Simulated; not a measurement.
# In2Sb2, PBE with spin-orbit coupling: a self-consistent calculation at fixed positions

Program: an electronic-structure code (development build), plane waves with its own PAW datasets. The cell is strained, with displaced atoms. It was generated, and needn't be a real material.

## Input

Lengths are in Å, energies in eV and positions fractional. Keys for the starting density, mixing and convergence are left out.

```yaml
crystal:
  lattice:
    - [5.400983, -0.120231, 0.131]
    - [-0.12494, 6.00307, -0.014271]
    - [0.071493, -0.007495, 3.136602]
  atoms:
    - { symbol: In, position: [0.033843, 0.020839, 0.062543] }
    - { symbol: In, position: [0.972046, 0.516542, 0.997703] }
    - { symbol: Sb, position: [0.478933, 0.014052, 0.249486] }
    - { symbol: Sb, position: [0.502535, 0.499078, 0.290585] }
kpoints:
  mp_grid: { grid: [4, 3, 6], shift: [0.0, 0.0, 0.5] }
magnetization:
  noncollinear: true
  spin_orbit: true
scf:
  occupations: { method: fermi_dirac }
hamiltonian:
  pseudopotentials: { kind: paw_fr }
  xc: pbe
basis:
  ecutwfc: 420
```

## Result

- Free energy: -24171.9897 eV per cell, -6042.9974 eV per atom (its zero depends on the PAW datasets)
- Energy extrapolated to zero smearing: -24171.9626 eV per cell
- Valence electrons: 56
- k-points at the start of the run: 36
- Spin: spinor wavefunctions, with every site's spin moment under 0.01 μB

Electrons near each atom are the smooth valence density's integral over a sphere (radii in Å: In 1.40, Sb 1.40). The spheres may overlap, only waves up to 11 Å⁻¹ are summed, and the values aren't ionic charges.

| Atom | Electrons |
|---|---|
| In 1 | 11.60 |
| In 2 | 11.53 |
| Sb 3 | 13.22 |
| Sb 4 | 13.15 |

Long-wave Fourier components of the smooth valence density, as its integral over the cell times exp(-iG·r), in electrons:

| h k l | d, Å | Re | Im |
|---|---|---|---|
| 0 1 0 | 5.999 | -0.08 | -1.50 |
| 1 0 0 | 5.393 | -3.68 | -1.82 |
| 1 -1 0 | 4.099 | 0.59 | -6.00 |
| 1 1 0 | 3.928 | -0.51 | -4.32 |
| 0 0 1 | 3.134 | 12.8 | -20.9 |
| 0 2 0 | 2.999 | 32.2 | -4.95 |
| 0 1 -1 | 2.781 | 2.71 | 2.89 |
| 0 1 1 | 2.774 | 0.42 | -3.11 |
| 1 0 1 | 2.767 | 13.7 | 13.5 |
| 2 0 0 | 2.696 | 28.4 | 1.38 |
| 1 -2 0 | 2.670 | -2.68 | 0.63 |
| 1 0 -1 | 2.656 | 16.2 | -13.3 |
| 1 2 0 | 2.575 | -3.23 | -2.80 |
| 1 -1 1 | 2.536 | -4.23 | -4.69 |

This state isn't known to be the ground state.
